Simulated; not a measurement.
# Bi4Ce2Au2, r2SCAN +U: a self-consistent calculation at fixed positions

Program: an electronic-structure code (development build), plane waves with its own PAW datasets. The cell is strained, with displaced atoms. It was generated, and needn't be a real material.

## Input

Lengths are in Å, energies in eV and positions fractional. Keys for the starting density, mixing and convergence are left out.

```yaml
crystal:
  lattice:
    - [4.701495, -0.033327, 0.024568]
    - [-0.033327, 4.689049, 0.000176]
    - [0.052752, 0.000379, 9.982717]
  atoms:
    - { symbol: Bi, position: [0.226337, 0.280272, 0.809411], spin: 0.0 }
    - { symbol: Bi, position: [0.76368, 0.715858, 0.176524], spin: 0.0 }
    - { symbol: Ce, position: [0.717502, 0.776475, 0.761869], spin: 1.0 }
    - { symbol: Ce, position: [0.270885, 0.256654, 0.261061], spin: 1.0 }
    - { symbol: Bi, position: [0.767396, 0.263973, 0.505095], spin: 0.0 }
    - { symbol: Bi, position: [0.214874, 0.697034, 0.503442], spin: 0.0 }
    - { symbol: Au, position: [0.800244, 0.220482, 0.994737], spin: 0.0 }
    - { symbol: Au, position: [0.23659, 0.774285, 0.006273], spin: 0.0 }
kpoints:
  mp_grid: { grid: [4, 4, 2], shift: [0.0, 0.0, 0.5] }
magnetization:
  spin_polarized: true
scf:
  occupations: { method: fermi_dirac, width: 0.0344 }
hamiltonian:
  pseudopotentials: { kind: paw }
  xc: r2scan
  hubbard: { projectors: atomic, sites: [{ species: Ce, l: f, u_eff: 4.99 }] }
basis:
  ecutwfc: 500
```

## Result

- Free energy: -89154.1706 eV per cell, -11144.2713 eV per atom (its zero depends on the PAW datasets)
- Energy extrapolated to zero smearing: -89154.1638 eV per cell
- Valence electrons: 122
- k-points at the start of the run: 16
- Spin: collinear
- Total spin moment of the cell: about 2.1 μB

Electrons near each atom are the smooth valence density's integral over a sphere (radii in Å: Bi 1.40, Ce 1.40, Au 1.40). The spheres may overlap, only waves up to 11 Å⁻¹ are summed, and the values aren't ionic charges. The spin moments are the program's own, from other spheres that don't overlap.

| Atom | Electrons | Spin moment, μB |
|---|---|---|
| Bi 1 | 12.94 | -0.01 |
| Bi 2 | 12.94 | -0.01 |
| Ce 3 | 9.26 | 1.01 |
| Ce 4 | 9.26 | 1.01 |
| Bi 5 | 12.95 | 0.00 |
| Bi 6 | 12.95 | 0.00 |
| Au 7 | 17.90 | 0.00 |
| Au 8 | 17.87 | 0.00 |

Long-wave Fourier components of the smooth valence density, as its integral over the cell times exp(-iG·r), in electrons:

| h k l | d, Å | Re | Im |
|---|---|---|---|
| 0 0 1 | 9.982 | 19.6 | 1.14 |
| 0 0 2 | 4.991 | 23.2 | -0.45 |
| 1 0 0 | 4.701 | 9.83 | -0.52 |
| 0 1 0 | 4.689 | -3.03 | -0.64 |
| 1 0 1 | 4.270 | 7.46 | 1.35 |
| 0 1 1 | 4.244 | 13.9 | 4.01 |
| 0 1 -1 | 4.244 | 1.53 | 0.91 |
| 1 0 -1 | 4.236 | -0.96 | 0.69 |
| 1 0 2 | 3.440 | 20.0 | 0.79 |
| 0 1 2 | 3.418 | 17.0 | 1.48 |
| 0 1 -2 | 3.417 | -12.2 | 0.23 |
| 1 0 -2 | 3.404 | -2.99 | 0.70 |
| 1 -1 0 | 3.344 | -14.3 | 6.15 |
| 0 0 3 | 3.327 | -8.60 | -1.01 |

This state isn't known to be the ground state. An open f shell has many self-consistent states, and a run often ends in a higher one.
